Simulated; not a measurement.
# Y2S2Cl2, r2SCAN: a self-consistent calculation at fixed positions

Program: an electronic-structure code (development build), plane waves with its own PAW datasets. The cell is a known structure type with other elements put in, at an estimated volume. It was generated, and needn't be a real material.

## Input

Lengths are in Å, energies in eV and positions fractional. Keys for the starting density, mixing and convergence are left out.

```yaml
crystal:
  lattice:
    - [4.222173, 0.0, 0.0]
    - [0.0, 4.222173, 0.0]
    - [0.0, 0.0, 7.136478]
  atoms:
    - { symbol: "Y", position: [0.0, 0.5, 0.18] }
    - { symbol: "Y", position: [0.5, 0.0, 0.82] }
    - { symbol: S, position: [0.0, 0.0, 0.0] }
    - { symbol: S, position: [0.5, 0.5, 0.0] }
    - { symbol: Cl, position: [0.0, 0.5, 0.64] }
    - { symbol: Cl, position: [0.5, 0.0, 0.36] }
kpoints:
  mp_grid: { grid: [4, 4, 3], shift: [0.5, 0.5, 0.5] }
magnetization:
  spin_polarized: false
scf:
  occupations: { method: gaussian, width: 0.1203 }
  lower_state_search: "off"
hamiltonian:
  pseudopotentials: { kind: paw }
  xc: r2scan
basis:
  ecutwfc: 500
```

## Result

- Free energy: -11710.0515 eV per cell, -1951.6752 eV per atom (its zero depends on the PAW datasets)
- Energy extrapolated to zero smearing: -11710.0515 eV per cell
- Valence electrons: 48
- k-points at the start of the run: 6
- Spin: not polarised

Electrons near each atom are the smooth valence density's integral over a sphere (radii in Å: Y 1.40, S 1.32, Cl 1.28). The spheres may overlap, only waves up to 11 Å⁻¹ are summed, and the values aren't ionic charges.

| Atom | Electrons |
|---|---|
| Y 1 | 9.09 |
| Y 2 | 9.09 |
| S 3 | 5.84 |
| S 4 | 5.84 |
| Cl 5 | 6.22 |
| Cl 6 | 6.22 |

Long-wave Fourier components of the smooth valence density, as its integral over the cell times exp(-iG·r), in electrons:

| h k l | d, Å | Re | Im |
|---|---|---|---|
| 0 0 1 | 7.136 | 10.5 | 0.00 |
| 0 1 1 | 3.634 | 0.00 | 4.56 |
| 0 1 -1 | 3.634 | 0.00 | -4.56 |
| 1 0 1 | 3.634 | 0.00 | -4.56 |
| 1 0 -1 | 3.634 | 0.00 | 4.56 |
| 0 0 2 | 3.568 | -2.36 | 0.00 |
| 1 1 0 | 2.986 | -11.9 | 0.00 |
| 1 -1 0 | 2.986 | -11.9 | 0.00 |
| 1 1 1 | 2.754 | 4.60 | 0.00 |
| 1 1 -1 | 2.754 | 4.60 | 0.00 |
| 1 -1 1 | 2.754 | 4.60 | 0.00 |
| 1 -1 -1 | 2.754 | 4.60 | 0.00 |
| 0 1 2 | 2.725 | 0.00 | 13.4 |
| 0 1 -2 | 2.725 | 0.00 | -13.4 |

This state isn't known to be the ground state.
